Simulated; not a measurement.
# VSi2Lu, a composed functional: a self-consistent calculation at fixed positions

Program: an electronic-structure code (development build), plane waves with its own PAW datasets. The cell is a known structure type with other elements put in, at an estimated volume. It was generated, and needn't be a real material.

## Input

Lengths are in Å, energies in eV and positions fractional. Keys for the starting density, mixing and convergence are left out.

```yaml
crystal:
  lattice:
    - [3.4324, 0.0, 0.0]
    - [-1.7162, 2.972553, 0.0]
    - [-1.7162, 0.990851, 5.957337]
  atoms:
    - { symbol: V, position: [0.5, 0.5, 0.5] }
    - { symbol: Si, position: [0.2418, 0.7582, 0.7254] }
    - { symbol: Si, position: [0.7582, 0.2418, 0.2746] }
    - { symbol: Lu, position: [0.0, 0.0, 0.0] }
kpoints:
  mp_grid: { grid: [6, 6, 3], shift: [0.5, 0.5, 0.0] }
magnetization:
  spin_polarized: false
scf:
  occupations: { method: cold, width: 0.0763 }
  lower_state_search: "off"
hamiltonian:
  pseudopotentials: { kind: paw }
  xc: { exchange: r2scan, correlation: pbe }
basis:
  ecutwfc: 500
```

## Result

- Free energy: -18936.8332 eV per cell, -4734.2083 eV per atom (its zero depends on the PAW datasets)
- Energy extrapolated to zero smearing: -18936.8325 eV per cell
- Valence electrons: 46
- k-points at the start of the run: 33
- Spin: not polarised

Electrons near each atom are the smooth valence density's integral over a sphere (radii in Å: V 1.40, Si 1.40, Lu 1.40). The spheres may overlap, only waves up to 11 Å⁻¹ are summed, and the values aren't ionic charges.

| Atom | Electrons |
|---|---|
| V 1 | 12.59 |
| Si 2 | 3.94 |
| Si 3 | 3.94 |
| Lu 4 | 23.39 |

Long-wave Fourier components of the smooth valence density, as its integral over the cell times exp(-iG·r), in electrons:

| h k l | d, Å | Re | Im |
|---|---|---|---|
| 0 0 1 | 5.957 | 10.0 | 0.00 |
| 0 0 2 | 2.979 | 23.3 | 0.00 |
| 0 1 0 | 2.932 | 8.86 | 0.00 |
| 1 0 0 | 2.932 | 8.86 | 0.00 |
| 1 -1 -1 | 2.932 | 8.86 | 0.00 |
| 0 1 1 | 2.821 | 22.7 | 0.00 |
| 1 0 -1 | 2.821 | 22.7 | 0.00 |
| 1 -1 0 | 2.821 | 22.7 | 0.00 |
| 0 1 -1 | 2.475 | 23.2 | 0.00 |
| 1 0 1 | 2.475 | 23.2 | 0.00 |
| 1 -1 -2 | 2.475 | 23.2 | 0.00 |
| 0 1 2 | 2.285 | 7.76 | 0.00 |
| 1 0 -2 | 2.285 | 7.76 | 0.00 |
| 1 -1 1 | 2.285 | 7.75 | 0.00 |

This state isn't known to be the ground state.
